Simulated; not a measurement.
# As2Te2Zr2, PBE: a self-consistent calculation at fixed positions

Program: an electronic-structure code (development build), plane waves with its own PAW datasets. The cell is a known structure type with other elements put in, at an estimated volume. It was generated, and needn't be a real material.

## Input

Lengths are in Å, energies in eV and positions fractional. Keys for the starting density, mixing and convergence are left out.

```yaml
crystal:
  lattice:
    - [3.924596, 0.0, 0.0]
    - [0.0, 3.924596, 0.0]
    - [0.0, 0.0, 8.729333]
  atoms:
    - { symbol: As, position: [0.0, 0.0, 0.0] }
    - { symbol: As, position: [0.5, 0.5, 0.0] }
    - { symbol: Te, position: [0.0, 0.5, 0.628] }
    - { symbol: Te, position: [0.5, 0.0, 0.372] }
    - { symbol: Zr, position: [0.0, 0.5, 0.249] }
    - { symbol: Zr, position: [0.5, 0.0, 0.751] }
kpoints:
  mp_grid: { grid: [5, 5, 2], shift: [0.0, 0.0, 0.5] }
magnetization:
  spin_polarized: false
scf:
  occupations: { method: fermi_dirac }
  lower_state_search: "off"
hamiltonian:
  pseudopotentials: { kind: paw }
  xc: pbe
basis:
  ecutwfc: 420
```

## Result

- Free energy: -32044.7361 eV per cell, -5340.7894 eV per atom (its zero depends on the PAW datasets)
- Energy extrapolated to zero smearing: -32044.6808 eV per cell
- Valence electrons: 86
- k-points at the start of the run: 6
- Spin: not polarised

Electrons near each atom are the smooth valence density's integral over a sphere (radii in Å: As 1.40, Te 1.40, Zr 1.40). The spheres may overlap, only waves up to 11 Å⁻¹ are summed, and the values aren't ionic charges.

| Atom | Electrons |
|---|---|
| As 1 | 14.08 |
| As 2 | 14.08 |
| Te 3 | 14.24 |
| Te 4 | 14.24 |
| Zr 5 | 9.97 |
| Zr 6 | 9.97 |

Long-wave Fourier components of the smooth valence density, as its integral over the cell times exp(-iG·r), in electrons:

| h k l | d, Å | Re | Im |
|---|---|---|---|
| 0 0 1 | 8.729 | 7.90 | 0.00 |
| 0 0 2 | 4.365 | 6.92 | 0.00 |
| 0 1 1 | 3.579 | 0.00 | -1.43 |
| 0 1 -1 | 3.579 | 0.00 | 1.43 |
| 1 0 1 | 3.579 | 0.00 | 1.43 |
| 1 0 -1 | 3.579 | 0.00 | -1.43 |
| 0 1 2 | 2.918 | 0.00 | 18.6 |
| 0 1 -2 | 2.918 | 0.00 | -18.6 |
| 1 0 2 | 2.918 | 0.00 | -18.6 |
| 1 0 -2 | 2.918 | 0.00 | 18.6 |
| 0 0 3 | 2.910 | 33.0 | 0.00 |
| 1 1 0 | 2.775 | -9.09 | 0.00 |
| 1 -1 0 | 2.775 | -9.09 | 0.00 |
| 1 1 1 | 2.645 | 29.9 | 0.00 |

This state isn't known to be the ground state.
